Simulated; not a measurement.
# O3MnCa, r2SCAN with spin-orbit coupling: a self-consistent calculation at fixed positions

Program: an electronic-structure code (development build), plane waves with its own PAW datasets. The cell is a known structure type with other elements put in, at an estimated volume. It was generated, and needn't be a real material.

## Input

Lengths are in Å, energies in eV and positions fractional. Keys for the starting density, mixing and convergence are left out.

```yaml
crystal:
  lattice:
    - [3.899807, 0.0, 0.0]
    - [0.0, 3.899807, 0.0]
    - [0.0, 0.0, 3.899807]
  atoms:
    - { symbol: O, position: [0.5, 0.5, 0.0] }
    - { symbol: O, position: [0.0, 0.5, 0.5] }
    - { symbol: O, position: [0.5, 0.0, 0.5] }
    - { symbol: Mn, position: [0.5, 0.5, 0.5], spin: 4.5, spin_axis: [0.0, 0.0, 1.0] }
    - { symbol: Ca, position: [0.0, 0.0, 0.0] }
kpoints:
  mp_grid: { grid: [5, 5, 5], shift: [0.5, 0.5, 0.5] }
magnetization:
  noncollinear: true
  spin_orbit: true
scf:
  occupations: { method: methfessel_paxton, width: 0.0214 }
hamiltonian:
  pseudopotentials: { kind: paw_fr }
  xc: r2scan
basis:
  ecutwfc: 500
```

## Result

- Free energy: -7434.0960 eV per cell, -1486.8192 eV per atom (its zero depends on the PAW datasets)
- Energy extrapolated to zero smearing: -7434.0960 eV per cell
- Valence electrons: 43
- k-points at the start of the run: 18
- Spin: spinor wavefunctions
- Total spin moment of the cell: about (0.0, 0.0, 3.0) μB

Electrons near each atom are the smooth valence density's integral over a sphere (radii in Å: O 0.95, Mn 1.40, Ca 1.40). The spheres may overlap, only waves up to 11 Å⁻¹ are summed, and the values aren't ionic charges. The spin moments are the program's own, under a smooth weight round each atom that overlaps its neighbours', so an atom can show some of a neighbour's spin and they needn't add up to the total.

| Atom | Electrons | Spin moment (x, y, z), μB |
|---|---|---|
| O 1 | 5.68 | 0.00, 0.00, 0.27 |
| O 2 | 5.68 | 0.00, 0.00, 0.27 |
| O 3 | 5.68 | 0.00, 0.00, 0.27 |
| Mn 4 | 15.23 | 0.00, 0.00, 2.68 |
| Ca 5 | 8.28 | 0.00, 0.00, 0.01 |

Long-wave Fourier components of the smooth valence density, as its integral over the cell times exp(-iG·r), in electrons:

| h k l | d, Å | Re | Im |
|---|---|---|---|
| 0 0 1 | 3.900 | -9.96 | 0.00 |
| 0 1 0 | 3.900 | -9.96 | 0.00 |
| 1 0 0 | 3.900 | -9.96 | 0.00 |
| 0 1 1 | 2.758 | 10.5 | 0.00 |
| 0 1 -1 | 2.758 | 10.5 | 0.00 |
| 1 0 1 | 2.758 | 10.5 | 0.00 |
| 1 0 -1 | 2.758 | 10.5 | 0.00 |
| 1 1 0 | 2.758 | 10.5 | 0.00 |
| 1 -1 0 | 2.758 | 10.5 | 0.00 |
| 1 1 1 | 2.252 | 6.44 | 0.00 |
| 1 1 -1 | 2.252 | 6.44 | 0.00 |
| 1 -1 1 | 2.252 | 6.44 | 0.00 |
| 1 -1 -1 | 2.252 | 6.44 | 0.00 |
| 0 0 2 | 1.950 | 19.4 | 0.00 |

This state isn't known to be the ground state.
